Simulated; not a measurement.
# Cs2Y2Cd2Se6, PBE: a self-consistent calculation at fixed positions

Program: an electronic-structure code (development build), plane waves with its own PAW datasets. The cell matches entry 4313788 of the Crystallography Open Database, at 1.047 times its volume per atom.

## Input

Lengths are in Å, energies in eV and positions fractional. Keys for the starting density, mixing and convergence are left out.

```yaml
crystal:
  lattice:
    - [4.304093, 0.0, 0.0]
    - [2.152047, -8.031715, 0.0]
    - [0.0, 0.0, -11.234855]
  atoms:
    - { symbol: Cs, position: [0.74239, 0.51522, 0.75] }
    - { symbol: Cs, position: [0.25761, 0.48478, 0.25] }
    - { symbol: "Y", position: [0.0, 0.0, 0.0] }
    - { symbol: "Y", position: [0.0, 0.0, 0.5] }
    - { symbol: Cd, position: [0.45766, 0.08468, 0.75] }
    - { symbol: Cd, position: [0.54234, 0.91532, 0.25] }
    - { symbol: Se, position: [0.37962, 0.24076, 0.95493] }
    - { symbol: Se, position: [0.62038, 0.75924, 0.45493] }
    - { symbol: Se, position: [0.62038, 0.75924, 0.04507] }
    - { symbol: Se, position: [0.37962, 0.24076, 0.54507] }
    - { symbol: Se, position: [0.05921, 0.88158, 0.75] }
    - { symbol: Se, position: [0.94079, 0.11842, 0.25] }
kpoints:
  mp_grid: { grid: [4, 3, 2], shift: [0.5, 0.5, 0.0] }
magnetization:
  spin_polarized: false
scf:
  occupations: { method: fermi_dirac }
  lower_state_search: "off"
hamiltonian:
  pseudopotentials: { kind: paw }
  xc: pbe
basis:
  ecutwfc: 420
```

## Result

- Free energy: -68378.8663 eV per cell, -5698.2389 eV per atom (its zero depends on the PAW datasets)
- Energy extrapolated to zero smearing: -68378.8663 eV per cell
- Valence electrons: 176
- k-points at the start of the run: 12
- Spin: not polarised

Electrons near each atom are the smooth valence density's integral over a sphere (radii in Å: Cs 1.40, Y 1.40, Cd 1.40, Se 1.40). The spheres may overlap, only waves up to 11 Å⁻¹ are summed, and the values aren't ionic charges.

| Atom | Electrons |
|---|---|
| Cs 1 | 6.70 |
| Cs 2 | 6.70 |
| Y 3 | 8.70 |
| Y 4 | 8.70 |
| Cd 5 | 18.80 |
| Cd 6 | 18.80 |
| Se 7 | 15.04 |
| Se 8 | 15.04 |
| Se 9 | 15.04 |
| Se 10 | 15.04 |
| Se 11 | 15.08 |
| Se 12 | 15.08 |

Long-wave Fourier components of the smooth valence density, as its integral over the cell times exp(-iG·r), in electrons:

| h k l | d, Å | Re | Im |
|---|---|---|---|
| 0 1 0 | 8.032 | 62.2 | 0.00 |
| 0 1 1 | 6.534 | 13.6 | 0.00 |
| 0 1 -1 | 6.534 | -13.6 | 0.00 |
| 0 0 2 | 5.617 | -11.0 | 0.00 |
| 0 1 2 | 4.603 | -19.9 | 0.00 |
| 0 1 -2 | 4.603 | -19.9 | 0.00 |
| 1 0 0 | 4.157 | -30.9 | 0.00 |
| 1 1 0 | 4.157 | -30.9 | 0.00 |
| 0 2 0 | 4.016 | -10.7 | 0.00 |
| 1 0 1 | 3.899 | 18.0 | 0.00 |
| 1 0 -1 | 3.899 | -18.0 | 0.00 |
| 1 1 1 | 3.899 | -18.0 | 0.00 |
| 1 1 -1 | 3.899 | 18.0 | 0.00 |
| 0 2 1 | 3.781 | 5.16 | 0.00 |

This state isn't known to be the ground state.
